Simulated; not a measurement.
# O6W2, ωPBEh: a self-consistent calculation at fixed positions

Program: an electronic-structure code (development build), plane waves with its own PAW datasets. The cell is strained, with displaced atoms. It was generated, and needn't be a real material.

## Input

Lengths are in Å, energies in eV and positions fractional. Keys for the starting density, mixing and convergence are left out.

```yaml
crystal:
  lattice:
    - [5.67197078, 0.00605278, 0.00570735]
    - [0.00605278, 5.66286497, -0.00045191]
    - [0.00384563, -0.0003045, 3.8076679]
  atoms:
    - { symbol: O, position: [0.25882175, 0.23539644, 0.43143784] }
    - { symbol: O, position: [0.77581277, 0.74950564, 0.51633542] }
    - { symbol: W, position: [0.25703244, 0.24231376, 0.95014323] }
    - { symbol: W, position: [0.74996254, 0.75366985, 0.07119235] }
    - { symbol: O, position: [0.98205964, 0.00360303, 0.02394065] }
    - { symbol: O, position: [0.51985289, 0.98587245, 0.98751734] }
    - { symbol: O, position: [0.49632356, 0.52571163, 0.02766461] }
    - { symbol: O, position: [0.0032138, 0.50945762, 0.01631391] }
kpoints:
  mp_grid: { grid: [2, 2, 3], shift: [0, 0, 0] }
magnetization:
  spin_polarized: false
scf:
  occupations: { method: fermi_dirac }
hamiltonian:
  pseudopotentials: { kind: paw }
  xc: wpbeh
basis:
  ecutwfc: 420
```

## Result

The hybrid ran on the mesh above. Its free energy and density were then corrected to a 3×3×5 mesh, by adding the change that a PBE run showed between the two meshes.

- Free energy: -24155.2735 eV per cell, -3019.4092 eV per atom (its zero depends on the PAW datasets)
- Valence electrons: 64
- k-points at the start of the run: 8
- Spin: not polarised

Electrons near each atom are the smooth valence density's integral over a sphere (radii in Å: O 0.95, W 1.40). The spheres may overlap, only waves up to 11 Å⁻¹ are summed, and the values aren't ionic charges.

| Atom | Electrons |
|---|---|
| O 1 | 5.82 |
| O 2 | 5.91 |
| W 3 | 12.43 |
| W 4 | 13.48 |
| O 5 | 5.71 |
| O 6 | 5.75 |
| O 7 | 5.69 |
| O 8 | 5.67 |

Long-wave Fourier components of the smooth valence density, as its integral over the cell times exp(-iG·r), in electrons:

| h k l | d, Å | Re | Im |
|---|---|---|---|
| 1 0 0 | 5.672 | 0.16 | 1.11 |
| 0 1 0 | 5.663 | 1.29 | 1.73 |
| 1 1 0 | 4.012 | -28.1 | 1.13 |
| 1 -1 0 | 4.003 | 27.9 | 0.36 |
| 0 0 1 | 3.808 | 26.5 | -4.55 |
| 1 0 1 | 3.164 | 2.25 | -0.42 |
| 0 1 -1 | 3.160 | -2.96 | -0.23 |
| 0 1 1 | 3.160 | 3.34 | 1.34 |
| 1 0 -1 | 3.158 | -3.85 | 0.84 |
| 2 0 0 | 2.836 | -4.40 | 2.32 |
| 0 2 0 | 2.831 | -4.63 | -2.45 |
| 1 1 1 | 2.764 | -3.89 | 0.82 |
| 1 -1 1 | 2.761 | 3.79 | -0.56 |
| 1 1 -1 | 2.760 | -3.74 | -1.13 |

This state isn't known to be the ground state.
